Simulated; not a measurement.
# Tm6O4, r2SCAN: a self-consistent calculation at fixed positions

Program: an electronic-structure code (development build), plane waves with its own PAW datasets. The system is an isolated atom, molecule or cluster in a periodic box.

## Input

Lengths are in Å, energies in eV and positions fractional. Keys for the starting density, mixing and convergence are left out.

```yaml
crystal:
  lattice:
    - [16.386721, 0.0, 0.0]
    - [0.0, 16.386721, 0.0]
    - [0.0, 0.0, 16.386721]
  atoms:
    - { symbol: Tm, position: [0.5, 0.5, 0.5] }
    - { symbol: O, position: [0.5, 0.380609278, 0.429622311] }
    - { symbol: O, position: [0.619390722, 0.5, 0.429622311] }
    - { symbol: O, position: [0.380609278, 0.5, 0.429622311] }
    - { symbol: O, position: [0.5, 0.619390722, 0.429622311] }
    - { symbol: Tm, position: [0.5, 0.738781443, 0.5] }
    - { symbol: Tm, position: [0.738781443, 0.5, 0.5] }
    - { symbol: Tm, position: [0.619390722, 0.380609278, 0.359244623] }
    - { symbol: Tm, position: [0.380609278, 0.619390722, 0.359244623] }
    - { symbol: Tm, position: [0.619390722, 0.619390722, 0.359244623] }
kpoints:
  mp_grid: { grid: [1, 1, 1], shift: [0.0, 0.0, 0.0] }
magnetization:
  spin_polarized: false
scf:
  occupations: { method: fermi_dirac }
hamiltonian:
  pseudopotentials: { kind: paw }
  xc: r2scan
basis:
  ecutwfc: 500
```

## Result

- Free energy: -79805.7183 eV per cell, -7980.5718 eV per atom (its zero depends on the PAW datasets)
- Energy extrapolated to zero smearing: -79804.7300 eV per cell
- Valence electrons: 162
- k-points at the start of the run: 1 (the crystal's symmetry wasn't imposed)
- Spin: not polarised

Electrons near each atom are the smooth valence density's integral over a sphere (radii in Å: Tm 1.40, O 0.95). The spheres may overlap, only waves up to 11 Å⁻¹ are summed, and the values aren't ionic charges.

| Atom | Electrons |
|---|---|
| Tm 1 | 20.94 |
| O 2 | 5.52 |
| O 3 | 5.71 |
| O 4 | 5.52 |
| O 5 | 5.71 |
| Tm 6 | 20.84 |
| Tm 7 | 20.84 |
| Tm 8 | 20.89 |
| Tm 9 | 20.89 |
| Tm 10 | 20.89 |

Long-wave Fourier components of the smooth valence density, as its integral over the cell times exp(-iG·r), in electrons:

| h k l | d, Å | Re | Im |
|---|---|---|---|
| 0 0 1 | 16.387 | -133 | -62.6 |
| 0 1 0 | 16.387 | -117 | 37.6 |
| 1 0 0 | 16.387 | -117 | 37.6 |
| 0 1 1 | 11.587 | 107 | 15.1 |
| 0 1 -1 | 11.587 | 84.0 | -78.0 |
| 1 0 1 | 11.587 | 107 | 15.1 |
| 1 0 -1 | 11.587 | 84.0 | -78.0 |
| 1 1 0 | 11.587 | 88.3 | -66.1 |
| 1 -1 0 | 11.587 | 68.5 | 0.00 |
| 1 1 1 | 9.461 | -86.0 | 14.7 |
| 1 1 -1 | 9.461 | -52.3 | 99.0 |
| 1 -1 1 | 9.461 | -56.6 | -27.0 |
| 1 -1 -1 | 9.461 | -56.6 | 27.0 |
| 0 0 2 | 8.193 | 67.2 | 81.7 |

This state isn't known to be the ground state.
